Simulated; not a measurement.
# La4Co2O8, a composed functional: a self-consistent calculation at fixed positions

Program: an electronic-structure code (development build), plane waves with its own PAW datasets. The cell matches entry 2002265 of the Crystallography Open Database, at 1.036 times its volume per atom.

## Input

Lengths are in Å, energies in eV and positions fractional. Keys for the starting density, mixing and convergence are left out.

```yaml
crystal:
  lattice:
    - [-5.555162, 0.0, 0.0]
    - [0.0, -5.553139, 0.0]
    - [0.0, 2.776569, 6.348468]
  atoms:
    - { symbol: La, position: [0.9997, 0.3612, 0.7224] }
    - { symbol: La, position: [0.5003, 0.8612, 0.7224] }
    - { symbol: La, position: [0.4997, 0.1388, 0.2776] }
    - { symbol: La, position: [0.0003, 0.6388, 0.2776] }
    - { symbol: Co, position: [0.0, 0.0, 0.0] }
    - { symbol: Co, position: [0.5, 0.5, 0.0] }
    - { symbol: O, position: [0.75, 0.7589, 0.0178] }
    - { symbol: O, position: [0.25, 0.7411, 0.9822] }
    - { symbol: O, position: [0.25, 0.2411, 0.9822] }
    - { symbol: O, position: [0.75, 0.2589, 0.0178] }
    - { symbol: O, position: [0.9937, 0.162, 0.324] }
    - { symbol: O, position: [0.5063, 0.662, 0.324] }
    - { symbol: O, position: [0.4937, 0.338, 0.676] }
    - { symbol: O, position: [0.0063, 0.838, 0.676] }
kpoints:
  mp_grid: { grid: [3, 4, 3], shift: [0.0, 0.5, 0.5] }
magnetization:
  spin_polarized: false
scf:
  occupations: { method: fermi_dirac }
  lower_state_search: "off"
hamiltonian:
  pseudopotentials: { kind: paw }
  xc: { exchange: pbe, correlation: lda }
basis:
  ecutwfc: 420
```

## Result

- Free energy: -40188.9573 eV per cell, -2870.6398 eV per atom (its zero depends on the PAW datasets)
- Energy extrapolated to zero smearing: -40188.8707 eV per cell
- Valence electrons: 126
- k-points at the start of the run: 12
- Spin: not polarised

Electrons near each atom are the smooth valence density's integral over a sphere (radii in Å: La 1.40, Co 1.39, O 0.95). The spheres may overlap, only waves up to 11 Å⁻¹ are summed, and the values aren't ionic charges.

| Atom | Electrons |
|---|---|
| La 1 | 8.16 |
| La 2 | 8.16 |
| La 3 | 8.16 |
| La 4 | 8.16 |
| Co 5 | 17.34 |
| Co 6 | 17.34 |
| O 7 | 5.75 |
| O 8 | 5.75 |
| O 9 | 5.75 |
| O 10 | 5.75 |
| O 11 | 5.64 |
| O 12 | 5.64 |
| O 13 | 5.64 |
| O 14 | 5.64 |

Long-wave Fourier components of the smooth valence density, as its integral over the cell times exp(-iG·r), in electrons:

| h k l | d, Å | Re | Im |
|---|---|---|---|
| 0 0 1 | 6.348 | 38.1 | 0.00 |
| 1 0 1 | 4.181 | 3.09 | 0.00 |
| 1 0 -1 | 4.181 | -3.09 | 0.00 |
| 1 1 0 | 3.752 | 24.1 | 0.00 |
| 1 1 -1 | 3.752 | 24.1 | 0.00 |
| 1 -1 0 | 3.752 | 24.1 | 0.00 |
| 1 -1 1 | 3.752 | 24.1 | 0.00 |
| 0 0 2 | 3.174 | 16.2 | 0.00 |
| 1 1 1 | 2.879 | 20.0 | 0.00 |
| 1 1 -2 | 2.879 | 20.0 | 0.00 |
| 1 -1 2 | 2.879 | 20.0 | 0.00 |
| 1 -1 -1 | 2.879 | 20.0 | 0.00 |
| 2 0 0 | 2.778 | 38.3 | 0.00 |
| 0 2 -1 | 2.777 | 38.4 | 0.00 |

This state isn't known to be the ground state.
